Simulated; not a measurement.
# N2C4H4, PBE: a self-consistent calculation at fixed positions

Program: an electronic-structure code (development build), plane waves with its own PAW datasets. The system is an isolated atom, molecule or cluster in a periodic box.

## Input

Lengths are in Å, energies in eV and positions fractional. Keys for the starting density, mixing and convergence are left out.

```yaml
crystal:
  lattice:
    - [14.763239, 0.0, 0.0]
    - [0.0, 14.807151, 0.0]
    - [0.0, 0.0, 13.767676]
  atoms:
    - { symbol: "N", position: [0.498721196, 0.404832283, 0.424411248] }
    - { symbol: "N", position: [0.560272351, 0.455866424, 0.402219346] }
    - { symbol: C, position: [0.570270998, 0.54270148, 0.446501964] }
    - { symbol: C, position: [0.502459313, 0.562947286, 0.521047976] }
    - { symbol: C, position: [0.436957661, 0.499926162, 0.539027449] }
    - { symbol: C, position: [0.432586637, 0.41686169, 0.497588512] }
    - { symbol: H, position: [0.62490442, 0.584412201, 0.428772253] }
    - { symbol: H, position: [0.511237776, 0.626016798, 0.558345604] }
    - { symbol: H, position: [0.390540894, 0.518978237, 0.597780654] }
    - { symbol: H, position: [0.37509558, 0.373983202, 0.507670379] }
kpoints:
  mp_grid: { grid: [1, 1, 1], shift: [0.0, 0.0, 0.0] }
magnetization:
  spin_polarized: false
scf:
  occupations: { method: fermi_dirac }
  lower_state_search: "off"
hamiltonian:
  pseudopotentials: { kind: paw }
  xc: pbe
basis:
  ecutwfc: 420
```

## Result

- Free energy: -1832.6560 eV per cell, -183.2656 eV per atom (its zero depends on the PAW datasets)
- Energy extrapolated to zero smearing: -1832.6558 eV per cell
- Valence electrons: 30
- k-points at the start of the run: 1
- Spin: not polarised

Electrons near each atom are the smooth valence density's integral over a sphere (radii in Å: N 1.02, C 1.06, H 0.66). The spheres may overlap, only waves up to 11 Å⁻¹ are summed, and the values aren't ionic charges.

| Atom | Electrons |
|---|---|
| N 1 | 5.66 |
| N 2 | 5.63 |
| C 3 | 4.54 |
| C 4 | 4.63 |
| C 5 | 4.80 |
| C 6 | 4.74 |
| H 7 | 0.92 |
| H 8 | 0.89 |
| H 9 | 0.87 |
| H 10 | 0.89 |

Long-wave Fourier components of the smooth valence density, as its integral over the cell times exp(-iG·r), in electrons:

| h k l | d, Å | Re | Im |
|---|---|---|---|
| 0 1 0 | 14.807 | -26.6 | -3.09 |
| 1 0 0 | 14.763 | -27.2 | -0.06 |
| 0 0 1 | 13.768 | -27.0 | -4.61 |
| 1 1 0 | 10.455 | 22.7 | 2.72 |
| 1 -1 0 | 10.455 | 25.6 | -2.94 |
| 0 1 1 | 10.083 | 21.9 | 6.63 |
| 0 1 -1 | 10.083 | 26.0 | -1.42 |
| 1 0 1 | 10.069 | 27.1 | 4.69 |
| 1 0 -1 | 10.069 | 22.0 | -3.86 |
| 1 1 1 | 8.326 | -20.6 | -6.32 |
| 1 1 -1 | 8.326 | -20.0 | 1.16 |
| 1 -1 1 | 8.326 | -27.6 | -1.57 |
| 1 -1 -1 | 8.326 | -18.8 | 5.85 |
| 0 2 0 | 7.404 | 18.1 | 4.66 |

This state isn't known to be the ground state.
